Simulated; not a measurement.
# TiS2Li, PBE: a self-consistent calculation at fixed positions

Program: an electronic-structure code (development build), plane waves with its own PAW datasets. The cell is strained, with displaced atoms. It was generated, and needn't be a real material.

## Input

Lengths are in Å, energies in eV and positions fractional. Keys for the starting density, mixing and convergence are left out.

```yaml
crystal:
  lattice:
    - [1.668289, 2.819145, -0.060086]
    - [-1.765782, 2.875432, -0.003081]
    - [-0.101979, -0.065241, 6.360195]
  atoms:
    - { symbol: Ti, position: [0.953328, 0.995175, 0.994063] }
    - { symbol: S, position: [0.359423, 0.354319, 0.236415] }
    - { symbol: S, position: [0.651324, 0.676372, 0.762852] }
    - { symbol: Li, position: [0.016772, 0.97874, 0.493323] }
kpoints:
  mp_grid: { grid: [6, 6, 3], shift: [0.0, 0.5, 0.5] }
magnetization:
  spin_polarized: false
scf:
  occupations: { method: fermi_dirac, width: 0.0155 }
  lower_state_search: "off"
hamiltonian:
  pseudopotentials: { kind: paw }
  xc: pbe
basis:
  ecutwfc: 420
```

## Result

- Free energy: -4513.9751 eV per cell, -1128.4938 eV per atom (its zero depends on the PAW datasets)
- Energy extrapolated to zero smearing: -4513.9742 eV per cell
- Valence electrons: 27
- k-points at the start of the run: 54
- Spin: not polarised

Electrons near each atom are the smooth valence density's integral over a sphere (radii in Å: Ti 1.40, S 1.32, Li 1.40). The spheres may overlap, only waves up to 11 Å⁻¹ are summed, and the values aren't ionic charges.

| Atom | Electrons |
|---|---|
| Ti 1 | 11.14 |
| S 2 | 5.48 |
| S 3 | 5.52 |
| Li 4 | 2.84 |

Long-wave Fourier components of the smooth valence density, as its integral over the cell times exp(-iG·r), in electrons:

| h k l | d, Å | Re | Im |
|---|---|---|---|
| 0 0 1 | 6.356 | 8.75 | 0.28 |
| 0 0 2 | 3.178 | 3.63 | 0.71 |
| 0 1 0 | 2.984 | 6.32 | 0.75 |
| 1 0 0 | 2.895 | 5.53 | 1.97 |
| 1 1 0 | 2.846 | 6.74 | 2.52 |
| 0 1 1 | 2.719 | 1.04 | 0.53 |
| 0 1 -1 | 2.683 | 8.29 | -0.55 |
| 1 0 -1 | 2.675 | 7.81 | 1.84 |
| 1 1 -1 | 2.619 | 0.63 | 2.41 |
| 1 0 1 | 2.597 | 1.03 | 2.33 |
| 1 1 1 | 2.576 | 7.72 | 1.69 |
| 0 1 2 | 2.194 | 7.72 | 0.82 |
| 1 0 -2 | 2.183 | 8.47 | 0.77 |
| 0 1 -2 | 2.157 | 8.28 | -0.32 |

This state isn't known to be the ground state.
